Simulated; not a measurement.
# NdNiHSi, PBE +U: a self-consistent calculation at fixed positions

Program: an electronic-structure code (development build), plane waves with its own PAW datasets. The cell is a known structure type with other elements put in, at an estimated volume. It was generated, and needn't be a real material.

## Input

Lengths are in Å, energies in eV and positions fractional. Keys for the starting density, mixing and convergence are left out.

```yaml
crystal:
  lattice:
    - [1.98052771, 3.43037359, 0.0]
    - [-1.98052771, 3.43037359, 0.0]
    - [0.0, 0.0, 4.73130492]
  atoms:
    - { symbol: Nd, position: [0.0, 0.0, 0.0], spin: 0.0 }
    - { symbol: Ni, position: [0.6667, 0.6666, 0.5494], spin: -5.0 }
    - { symbol: H, position: [0.6667, 0.6666, 0.9031] }
    - { symbol: Si, position: [0.3333, 0.3334, 0.4444] }
kpoints:
  mp_grid: { grid: [5, 5, 4], shift: [0.0, 0.0, 0.5] }
magnetization:
  spin_polarized: true
scf:
  occupations: { method: gaussian, width: 0.0784 }
hamiltonian:
  pseudopotentials: { kind: paw }
  xc: pbe
  hubbard:
    projectors: atomic
    sites:
      - { species: Nd, l: f, u_eff: 3.59 }
      - { species: Ni, l: d, u_eff: 4.09 }
basis:
  ecutwfc: 420
```

## Result

- Free energy: -13822.5432 eV per cell, -3455.6358 eV per atom (its zero depends on the PAW datasets)
- Valence electrons: 37
- Spin: collinear
- Total spin moment of the cell: about -3.3 μB

Electrons near each atom are the smooth valence density's integral over a sphere (radii in Å: Nd 1.40, Ni 1.38, H 0.66, Si 1.40). The spheres may overlap, only waves up to 11 Å⁻¹ are summed, and the values aren't ionic charges. The spin moments are the program's own, from other spheres that don't overlap.

| Atom | Electrons | Spin moment, μB |
|---|---|---|
| Nd 1 | 11.46 | -2.92 |
| Ni 2 | 17.91 | -0.09 |
| H 3 | 0.68 | 0.00 |
| Si 4 | 3.35 | -0.01 |

Long-wave Fourier components of the smooth valence density, as its integral over the cell times exp(-iG·r), in electrons:

| h k l | d, Å | Re | Im |
|---|---|---|---|
| 0 0 1 | 4.731 | -6.95 | 4.51 |
| 0 1 0 | 3.430 | -0.82 | 11.9 |
| 1 0 0 | 3.430 | -0.82 | 11.9 |
| 1 1 0 | 3.430 | -0.82 | -11.9 |
| 0 1 1 | 2.777 | 8.14 | -11.7 |
| 0 1 -1 | 2.777 | 16.2 | -7.66 |
| 1 0 1 | 2.777 | 8.13 | -11.7 |
| 1 0 -1 | 2.777 | 16.2 | -7.67 |
| 1 1 1 | 2.777 | 16.2 | 7.67 |
| 1 1 -1 | 2.777 | 8.13 | 11.7 |
| 0 0 2 | 2.366 | 14.6 | -6.17 |
| 1 -1 0 | 1.980 | 13.9 | -0.01 |
| 1 2 0 | 1.980 | 13.9 | 0.01 |
| 2 1 0 | 1.980 | 13.9 | 0.00 |

This state isn't known to be the ground state. An open f shell has many self-consistent states, and a run often ends in a higher one.
